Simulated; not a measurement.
# Mg6Pt2, a composed functional: a self-consistent calculation at fixed positions

Program: an electronic-structure code (development build), plane waves with its own PAW datasets. The cell matches entry 1523605 of the Crystallography Open Database, at 0.993 times its volume per atom.

## Input

Lengths are in Å, energies in eV and positions fractional. Keys for the starting density, mixing and convergence are left out.

```yaml
crystal:
  lattice:
    - [4.5661746, 0.0, 0.0]
    - [-2.2830873, 3.95442492, 0.0]
    - [0.0, 0.0, 8.30231702]
  atoms:
    - { symbol: Mg, position: [0.0, 0.0, 0.25] }
    - { symbol: Mg, position: [0.0, 0.0, 0.75] }
    - { symbol: Pt, position: [0.3333, 0.6667, 0.25] }
    - { symbol: Pt, position: [0.6666, 0.3333, 0.75] }
    - { symbol: Mg, position: [0.3333, 0.6667, 0.583] }
    - { symbol: Mg, position: [0.6666, 0.3333, 0.083] }
    - { symbol: Mg, position: [0.3333, 0.6667, 0.917] }
    - { symbol: Mg, position: [0.6667, 0.3334, 0.417] }
kpoints:
  mp_grid: { grid: [5, 5, 2], shift: [0.0, 0.0, 0.0] }
magnetization:
  spin_polarized: false
scf:
  occupations: { method: methfessel_paxton, width: 0.1713 }
  lower_state_search: "off"
hamiltonian:
  pseudopotentials: { kind: paw }
  xc:
    exchange: { pbe: { weight: 1.0, kappa: 1.198, mu: 0.2581 } }
    correlation: pbesol
basis:
  ecutwfc: 420
```

## Result

- Free energy: -36824.1140 eV per cell, -4603.0142 eV per atom (its zero depends on the PAW datasets)
- Energy extrapolated to zero smearing: -36824.1138 eV per cell
- Valence electrons: 96
- k-points at the start of the run: 26
- Spin: not polarised

Electrons near each atom are the smooth valence density's integral over a sphere (radii in Å: Mg 1.40, Pt 1.40). The spheres may overlap, only waves up to 11 Å⁻¹ are summed, and the values aren't ionic charges.

| Atom | Electrons |
|---|---|
| Mg 1 | 9.18 |
| Mg 2 | 9.18 |
| Pt 3 | 17.08 |
| Pt 4 | 17.08 |
| Mg 5 | 9.04 |
| Mg 6 | 9.04 |
| Mg 7 | 9.04 |
| Mg 8 | 9.04 |

Long-wave Fourier components of the smooth valence density, as the integral over the cell of the density times exp(-iG·r), in electrons:

| h k l | d, Å | Re | Im |
|---|---|---|---|
| 0 0 2 | 4.151 | -27.5 | 0.00 |
| 0 1 0 | 3.954 | -13.5 | 0.00 |
| 1 0 0 | 3.954 | -13.5 | -0.01 |
| 1 -1 0 | 3.954 | -13.5 | -0.01 |
| 0 1 1 | 3.570 | 8.60 | 0.00 |
| 0 1 -1 | 3.570 | -8.59 | 0.00 |
| 1 0 1 | 3.570 | -8.60 | -0.01 |
| 1 0 -1 | 3.570 | 8.58 | 0.00 |
| 1 -1 1 | 3.570 | 8.59 | 0.00 |
| 1 -1 -1 | 3.570 | -8.59 | 0.00 |
| 0 1 2 | 2.863 | -10.6 | 0.00 |
| 0 1 -2 | 2.863 | -10.6 | 0.00 |
| 1 0 2 | 2.863 | -10.6 | 0.01 |
| 1 0 -2 | 2.863 | -10.6 | 0.00 |

This state isn't known to be the ground state.
